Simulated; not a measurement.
# Sr2Ag2As2, r2SCAN0: a self-consistent calculation at fixed positions

Program: an electronic-structure code (development build), plane waves with its own PAW datasets. The cell is strained, with displaced atoms. It was generated, and needn't be a real material.

## Input

Lengths are in Å, energies in eV and positions fractional. Keys for the starting density, mixing and convergence are left out.

```yaml
crystal:
  lattice:
    - [4.51066, -0.034192, -0.012712]
    - [-2.284941, 3.980969, -0.018255]
    - [-0.023271, -0.052024, 8.454061]
  atoms:
    - { symbol: Sr, position: [0.066391, 0.96332, 0.995571] }
    - { symbol: Sr, position: [0.957284, 0.961277, 0.498171] }
    - { symbol: Ag, position: [0.370269, 0.689343, 0.757758] }
    - { symbol: Ag, position: [0.70886, 0.382116, 0.250097] }
    - { symbol: As, position: [0.316963, 0.656227, 0.229951] }
    - { symbol: As, position: [0.68739, 0.37396, 0.731021] }
kpoints:
  mp_grid: { grid: [3, 3, 1], shift: [0, 0, 0] }
magnetization:
  spin_polarized: false
scf:
  occupations: { method: fermi_dirac, width: 0.0119 }
hamiltonian:
  pseudopotentials: { kind: paw }
  xc: r2scan0
basis:
  ecutwfc: 500
```

## Result

The hybrid ran on the mesh above. Its free energy and density were then corrected to a 5×5×2 mesh, by adding the change that an r2SCAN run showed between the two meshes.

- Free energy: -32049.1898 eV per cell, -5341.5316 eV per atom (its zero depends on the PAW datasets)
- Valence electrons: 88
- k-points at the start of the run: 5
- Spin: not polarised

Electrons near each atom are the smooth valence density's integral over a sphere (radii in Å: Sr 1.40, Ag 1.40, As 1.40). The spheres may overlap, only waves up to 11 Å⁻¹ are summed, and the values aren't ionic charges.

| Atom | Electrons |
|---|---|
| Sr 1 | 8.01 |
| Sr 2 | 7.98 |
| Ag 3 | 18.20 |
| Ag 4 | 18.24 |
| As 5 | 14.22 |
| As 6 | 14.17 |

Long-wave Fourier components of the smooth valence density, as the integral over the cell of the density times exp(-iG·r), in electrons:

| h k l | d, Å | Re | Im |
|---|---|---|---|
| 0 0 1 | 8.454 | 0.96 | 0.13 |
| 0 0 2 | 4.227 | -41.4 | -3.91 |
| 0 1 0 | 3.963 | -19.7 | 8.08 |
| 1 -1 0 | 3.946 | -13.2 | -4.09 |
| 1 0 0 | 3.895 | -12.0 | 2.81 |
| 0 1 -1 | 3.606 | 5.36 | -0.90 |
| 1 -1 1 | 3.577 | -7.10 | 1.88 |
| 1 -1 -1 | 3.574 | 3.80 | -2.68 |
| 0 1 1 | 3.571 | -5.46 | 6.33 |
| 1 0 -1 | 3.552 | -4.26 | -1.05 |
| 1 0 1 | 3.523 | 2.65 | -12.4 |
| 0 1 -2 | 2.909 | 35.1 | -5.05 |
| 1 -1 2 | 2.886 | 26.5 | 0.03 |
| 1 -1 -2 | 2.883 | 28.5 | -4.01 |

This state isn't known to be the ground state.
